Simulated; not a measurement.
# Si4Hf2, a composed functional: a self-consistent calculation at fixed positions

Program: an electronic-structure code (development build), plane waves with its own PAW datasets. The cell is strained, with displaced atoms. It was generated, and needn't be a real material.

## Input

Lengths are in Å, energies in eV and positions fractional. Keys for the starting density, mixing and convergence are left out.

```yaml
crystal:
  lattice:
    - [3.689559, 0.08253, -0.066829]
    - [1.681045, -7.260598, 0.001656]
    - [0.066264, 0.017528, -3.653657]
  atoms:
    - { symbol: Si, position: [0.414689, 0.135907, 0.77416] }
    - { symbol: Si, position: [0.503187, 0.889485, 0.252464] }
    - { symbol: Hf, position: [0.102308, 0.794719, 0.789452] }
    - { symbol: Hf, position: [0.893853, 0.230888, 0.244713] }
    - { symbol: Si, position: [0.726033, 0.51874, 0.703334] }
    - { symbol: Si, position: [0.202409, 0.512631, 0.246094] }
kpoints:
  mp_grid: { grid: [5, 3, 5], shift: [0.5, 0.0, 0.0] }
magnetization:
  spin_polarized: false
scf:
  occupations: { method: fermi_dirac }
  lower_state_search: "off"
hamiltonian:
  pseudopotentials: { kind: paw }
  xc:
    exchange: { pbe: { weight: 1.0, kappa: 1.026, mu: 0.196 } }
    correlation: pbe
basis:
  ecutwfc: 420
```

## Result

- Free energy: -33920.4785 eV per cell, -5653.4131 eV per atom (its zero depends on the PAW datasets)
- Energy extrapolated to zero smearing: -33920.4577 eV per cell
- Valence electrons: 68
- k-points at the start of the run: 38
- Spin: not polarised

Electrons near each atom are the smooth valence density's integral over a sphere (radii in Å: Si 1.40, Hf 1.40). The spheres may overlap, only waves up to 11 Å⁻¹ are summed, and the values aren't ionic charges.

| Atom | Electrons |
|---|---|
| Si 1 | 3.57 |
| Si 2 | 3.61 |
| Hf 3 | 24.26 |
| Hf 4 | 24.23 |
| Si 5 | 3.55 |
| Si 6 | 3.59 |

Long-wave Fourier components of the smooth valence density, as its integral over the cell times exp(-iG·r), in electrons:

| h k l | d, Å | Re | Im |
|---|---|---|---|
| 0 1 0 | 7.296 | 7.68 | -0.50 |
| 0 0 1 | 3.652 | 5.26 | -0.67 |
| 0 2 0 | 3.648 | -32.2 | 5.10 |
| 1 0 0 | 3.611 | 28.0 | -0.45 |
| 1 1 0 | 3.536 | 25.8 | -2.56 |
| 0 1 -1 | 3.277 | 35.4 | 0.89 |
| 0 1 1 | 3.255 | -31.6 | 6.15 |
| 1 -1 0 | 3.002 | -16.4 | -1.80 |
| 1 2 0 | 2.876 | -16.8 | 2.44 |
| 1 0 1 | 2.617 | 21.4 | -2.65 |
| 0 2 -1 | 2.592 | 6.42 | -0.28 |
| 1 1 1 | 2.582 | -16.2 | 3.27 |
| 0 2 1 | 2.570 | -14.3 | 3.88 |
| 1 0 -1 | 2.521 | -14.2 | -1.86 |

This state isn't known to be the ground state.
